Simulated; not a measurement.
# Pt4Gd2, PBE +U: a self-consistent calculation at fixed positions

Program: an electronic-structure code (development build), plane waves with its own PAW datasets. The cell matches entry 1522996 of the Crystallography Open Database, at 0.993 times its volume per atom.

## Input

Lengths are in Å, energies in eV and positions fractional. Keys for the starting density, mixing and convergence are left out.

```yaml
crystal:
  lattice:
    - [0.0, 3.80809594, 3.80809594]
    - [3.80809594, 0.0, 3.80809594]
    - [3.80809594, 3.80809594, 0.0]
  atoms:
    - { symbol: Pt, position: [0.625, 0.625, 0.625], spin: 0.0 }
    - { symbol: Pt, position: [0.125, 0.625, 0.625], spin: 0.0 }
    - { symbol: Pt, position: [0.625, 0.625, 0.125], spin: 0.0 }
    - { symbol: Pt, position: [0.625, 0.125, 0.625], spin: 0.0 }
    - { symbol: Gd, position: [0.0, 0.0, 0.0], spin: 7.0 }
    - { symbol: Gd, position: [0.25, 0.25, 0.25], spin: 7.0 }
kpoints:
  mp_grid: { grid: [4, 4, 4], shift: [0.0, 0.0, 0.0] }
magnetization:
  spin_polarized: true
scf:
  occupations: { method: methfessel_paxton, width: 0.018 }
hamiltonian:
  pseudopotentials: { kind: paw }
  xc: pbe
  hubbard:
    projectors: all-electron-ortho-atomic
    sites: [{ species: Gd, l: f, u_eff: 5.0 }]
basis:
  ecutwfc: 420
```

## Result

- Free energy: -68762.5631 eV per cell, -11460.4272 eV per atom (its zero depends on the PAW datasets)
- Energy extrapolated to zero smearing: -68762.5630 eV per cell
- Valence electrons: 108
- k-points at the start of the run: 8
- Spin: collinear
- Total spin moment of the cell: about 14.5 μB

Electrons near each atom are the smooth valence density's integral over a sphere (radii in Å: Pt 1.40, Gd 1.40). The spheres may overlap, only waves up to 11 Å⁻¹ are summed, and the values aren't ionic charges. The spin moments are the program's own, from other spheres that don't overlap.

| Atom | Electrons | Spin moment, μB |
|---|---|---|
| Pt 1 | 17.17 | -0.04 |
| Pt 2 | 17.17 | -0.04 |
| Pt 3 | 17.17 | -0.04 |
| Pt 4 | 17.17 | -0.04 |
| Gd 5 | 15.76 | 7.14 |
| Gd 6 | 15.76 | 7.14 |

Long-wave Fourier components of the smooth valence density, as its integral over the cell times exp(-iG·r), in electrons:

| h k l | d, Å | Re | Im |
|---|---|---|---|
| 0 0 1 | 4.397 | -6.49 | 6.49 |
| 0 1 0 | 4.397 | -6.49 | 6.49 |
| 1 0 0 | 4.397 | -6.49 | 6.49 |
| 1 1 1 | 4.397 | -6.49 | -6.49 |
| 0 1 -1 | 2.693 | 18.6 | 0.00 |
| 1 0 -1 | 2.693 | 18.6 | 0.00 |
| 1 1 2 | 2.693 | 18.6 | 0.00 |
| 1 2 1 | 2.693 | 18.6 | 0.00 |
| 1 -1 0 | 2.693 | 18.6 | 0.00 |
| 2 1 1 | 2.693 | 18.6 | 0.00 |
| 1 1 -1 | 2.296 | 19.1 | -19.1 |
| 1 2 0 | 2.296 | 19.1 | 19.1 |
| 2 1 0 | 2.296 | 19.1 | 19.1 |
| 2 2 1 | 2.296 | 19.1 | -19.1 |

This state isn't known to be the ground state.
